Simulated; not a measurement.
# Ag5TlSb2S6, r2SCAN: a self-consistent calculation at fixed positions

Program: an electronic-structure code (development build), plane waves with its own PAW datasets. The cell is a crystal's, with a point defect. It was generated, and needn't be a real material.

## Input

Lengths are in Å, energies in eV and positions fractional. Keys for the starting density, mixing and convergence are left out.

```yaml
crystal:
  lattice:
    - [5.390773, 3.07958, 2.883805]
    - [-5.556009, 3.218541, 3.042387]
    - [0.037726, -6.169786, 2.824872]
  atoms:
    - { symbol: Ag, position: [0.472857, 0.303004, 0.93952] }
    - { symbol: Ag, position: [0.908999, 0.481197, 0.280429] }
    - { symbol: Ag, position: [0.290512, 0.920371, 0.485888] }
    - { symbol: Ag, position: [0.438934, 0.790014, 0.978867] }
    - { symbol: Tl, position: [0.781583, 0.975978, 0.427643] }
    - { symbol: Ag, position: [0.984777, 0.427308, 0.790056] }
    - { symbol: Sb, position: [0.998899, 0.997752, 0.991124] }
    - { symbol: Sb, position: [0.495496, 0.491378, 0.500924] }
    - { symbol: S, position: [0.584061, 0.256091, 0.288348] }
    - { symbol: S, position: [0.273905, 0.578884, 0.26516] }
    - { symbol: S, position: [0.249966, 0.287832, 0.571102] }
    - { symbol: S, position: [0.788303, 0.755182, 0.103925] }
    - { symbol: S, position: [0.751052, 0.079594, 0.797778] }
    - { symbol: S, position: [0.095065, 0.790493, 0.76629] }
kpoints:
  mp_grid: { grid: [3, 3, 3], shift: [0.5, 0.0, 0.5] }
magnetization:
  spin_polarized: false
scf:
  occupations: { method: fermi_dirac }
  lower_state_search: "off"
hamiltonian:
  pseudopotentials: { kind: paw }
  xc: r2scan
basis:
  ecutwfc: 500
```

## Result

- Free energy: -67909.5527 eV per cell, -4850.6823 eV per atom (its zero depends on the PAW datasets)
- Energy extrapolated to zero smearing: -67909.5481 eV per cell
- Valence electrons: 174
- k-points at the start of the run: 14
- Spin: not polarised

Electrons near each atom are the smooth valence density's integral over a sphere (radii in Å: Ag 1.40, Tl 1.40, Sb 1.40, S 1.32). The spheres may overlap, only waves up to 11 Å⁻¹ are summed, and the values aren't ionic charges.

| Atom | Electrons |
|---|---|
| Ag 1 | 17.99 |
| Ag 2 | 18.05 |
| Ag 3 | 17.96 |
| Ag 4 | 18.03 |
| Tl 5 | 11.48 |
| Ag 6 | 17.92 |
| Sb 7 | 13.57 |
| Sb 8 | 13.63 |
| S 9 | 5.59 |
| S 10 | 5.54 |
| S 11 | 5.56 |
| S 12 | 5.57 |
| S 13 | 5.61 |
| S 14 | 5.59 |

Long-wave Fourier components of the smooth valence density, as its integral over the cell times exp(-iG·r), in electrons:

| h k l | d, Å | Re | Im |
|---|---|---|---|
| 0 1 0 | 6.577 | -7.77 | 0.13 |
| 1 0 0 | 6.351 | -3.13 | -4.82 |
| 0 0 1 | 6.285 | 6.74 | 1.87 |
| 1 -1 0 | 5.470 | -13.7 | -5.09 |
| 0 1 -1 | 5.459 | -8.00 | -3.93 |
| 1 0 -1 | 5.343 | -12.3 | 3.89 |
| 1 1 -1 | 4.161 | 1.71 | 3.54 |
| 1 -1 -1 | 4.134 | 9.78 | 4.75 |
| 1 -1 1 | 4.119 | -1.83 | 6.23 |
| 1 1 0 | 4.003 | 7.28 | -8.03 |
| 0 1 1 | 3.975 | 10.6 | 1.99 |
| 1 0 1 | 3.917 | 10.4 | 5.98 |
| 0 2 -1 | 3.370 | -24.2 | 13.4 |
| 1 -2 0 | 3.366 | 28.1 | 16.6 |

This state isn't known to be the ground state.
